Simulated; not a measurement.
# BaGe2Fe2, r2SCAN: a self-consistent calculation at fixed positions

Program: an electronic-structure code (development build), plane waves with its own PAW datasets. The cell is a known structure type with other elements put in, then strained and with its atoms displaced. It was generated, and needn't be a real material.

## Input

Lengths are in Å, energies in eV and positions fractional. Keys for the starting density, mixing and convergence are left out.

```yaml
crystal:
  lattice:
    - [-0.070354, 3.653219, 0.050205]
    - [3.835036, -0.070354, -0.023287]
    - [1.920614, 1.708919, -6.450328]
  atoms:
    - { symbol: Ba, position: [0.008757, 0.99486, 0.003375] }
    - { symbol: Ge, position: [0.345413, 0.361506, 0.295454] }
    - { symbol: Ge, position: [0.651892, 0.646095, 0.706377] }
    - { symbol: Fe, position: [0.738142, 0.243627, 0.504094] }
    - { symbol: Fe, position: [0.286418, 0.754798, 0.49785] }
kpoints:
  mp_grid: { grid: [5, 5, 3], shift: [0.5, 0.0, 0.0] }
magnetization:
  spin_polarized: false
scf:
  occupations: { method: fermi_dirac, width: 0.114 }
  lower_state_search: "off"
hamiltonian:
  pseudopotentials: { kind: paw }
  xc: r2scan
basis:
  ecutwfc: 500
```

## Result

- Free energy: -23541.4683 eV per cell, -4708.2937 eV per atom (its zero depends on the PAW datasets)
- Energy extrapolated to zero smearing: -23541.3371 eV per cell
- Valence electrons: 70
- k-points at the start of the run: 38
- Spin: not polarised

Electrons near each atom are the smooth valence density's integral over a sphere (radii in Å: Ba 1.40, Ge 1.40, Fe 1.40). The spheres may overlap, only waves up to 11 Å⁻¹ are summed, and the values aren't ionic charges.

| Atom | Electrons |
|---|---|
| Ba 1 | 7.47 |
| Ge 2 | 13.55 |
| Ge 3 | 13.58 |
| Fe 4 | 16.18 |
| Fe 5 | 16.22 |

Long-wave Fourier components of the smooth valence density, as its integral over the cell times exp(-iG·r), in electrons:

| h k l | d, Å | Re | Im |
|---|---|---|---|
| 0 0 1 | 6.462 | -29.0 | 0.06 |
| 0 1 1 | 3.686 | -8.16 | 0.42 |
| 0 1 0 | 3.663 | -7.96 | 0.48 |
| 1 0 0 | 3.537 | -11.5 | -0.06 |
| 1 0 1 | 3.489 | -5.68 | -0.64 |
| 0 0 2 | 3.231 | 10.5 | -0.26 |
| 0 1 2 | 2.880 | 20.9 | -0.66 |
| 0 1 -1 | 2.848 | 19.1 | -0.17 |
| 1 0 -1 | 2.822 | 24.5 | -0.12 |
| 1 0 2 | 2.750 | 17.2 | -0.09 |
| 1 -1 0 | 2.694 | -0.29 | 2.12 |
| 1 1 1 | 2.595 | -0.23 | 1.13 |
| 1 -1 -1 | 2.511 | 16.6 | -1.93 |
| 1 -1 1 | 2.463 | 18.6 | -2.11 |

This state isn't known to be the ground state.
